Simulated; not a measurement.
# Dy2Ni, r2SCAN: a self-consistent calculation at fixed positions

Program: an electronic-structure code (development build), plane waves with its own PAW datasets. The cell is a known structure type with other elements put in, at an estimated volume. It was generated, and needn't be a real material.

## Input

Lengths are in Å, energies in eV and positions fractional. Keys for the starting density, mixing and convergence are left out.

```yaml
crystal:
  lattice:
    - [1.88777736, 3.26972469, 0.0]
    - [-1.88777736, 3.26972469, 0.0]
    - [-1.88777736, 1.08990518, 6.58283545]
  atoms:
    - { symbol: Dy, position: [0.26631, 0.46738, 0.79893] }
    - { symbol: Dy, position: [0.73369, 0.53262, 0.20107] }
    - { symbol: Ni, position: [0.0, 0.0, 0.9999] }
kpoints:
  mp_grid: { grid: [6, 6, 3], shift: [0.0, 0.0, 0.5] }
magnetization:
  spin_polarized: false
scf:
  occupations: { method: cold, width: 0.0657 }
hamiltonian:
  pseudopotentials: { kind: paw }
  xc: r2scan
basis:
  ecutwfc: 500
```

## Result

- Free energy: -27071.5987 eV per cell, -9023.8662 eV per atom (its zero depends on the PAW datasets)
- Energy extrapolated to zero smearing: -27071.5893 eV per cell
- Valence electrons: 58
- k-points at the start of the run: 56 (the crystal's symmetry wasn't imposed)
- Spin: not polarised

Electrons near each atom are the smooth valence density's integral over a sphere (radii in Å: Dy 1.40, Ni 1.38). The spheres may overlap, only waves up to 11 Å⁻¹ are summed, and the values aren't ionic charges.

| Atom | Electrons |
|---|---|
| Dy 1 | 18.04 |
| Dy 2 | 18.04 |
| Ni 3 | 18.14 |

Long-wave Fourier components of the smooth valence density, as its integral over the cell times exp(-iG·r), in electrons:

| h k l | d, Å | Re | Im |
|---|---|---|---|
| 0 0 1 | 6.583 | 27.8 | 0.01 |
| 0 0 2 | 3.291 | -7.57 | 0.02 |
| 0 1 1 | 3.226 | 11.4 | 0.01 |
| 1 0 0 | 3.226 | 11.4 | 0.00 |
| 1 1 0 | 3.226 | 11.4 | 0.00 |
| 0 1 0 | 3.104 | -11.4 | 0.00 |
| 1 0 -1 | 3.104 | -11.4 | -0.01 |
| 1 1 1 | 3.104 | -11.4 | 0.01 |
| 1 1 -1 | 2.726 | 34.5 | -0.01 |
| 0 1 2 | 2.726 | 34.5 | 0.02 |
| 1 0 1 | 2.726 | 34.5 | 0.01 |
| 0 1 -1 | 2.519 | 1.54 | -0.01 |
| 1 0 -2 | 2.519 | 1.54 | -0.02 |
| 1 1 2 | 2.519 | 1.54 | 0.02 |

A later search on this cell and these settings reached a state 5.4 meV per atom lower, so the state above isn't the ground state.
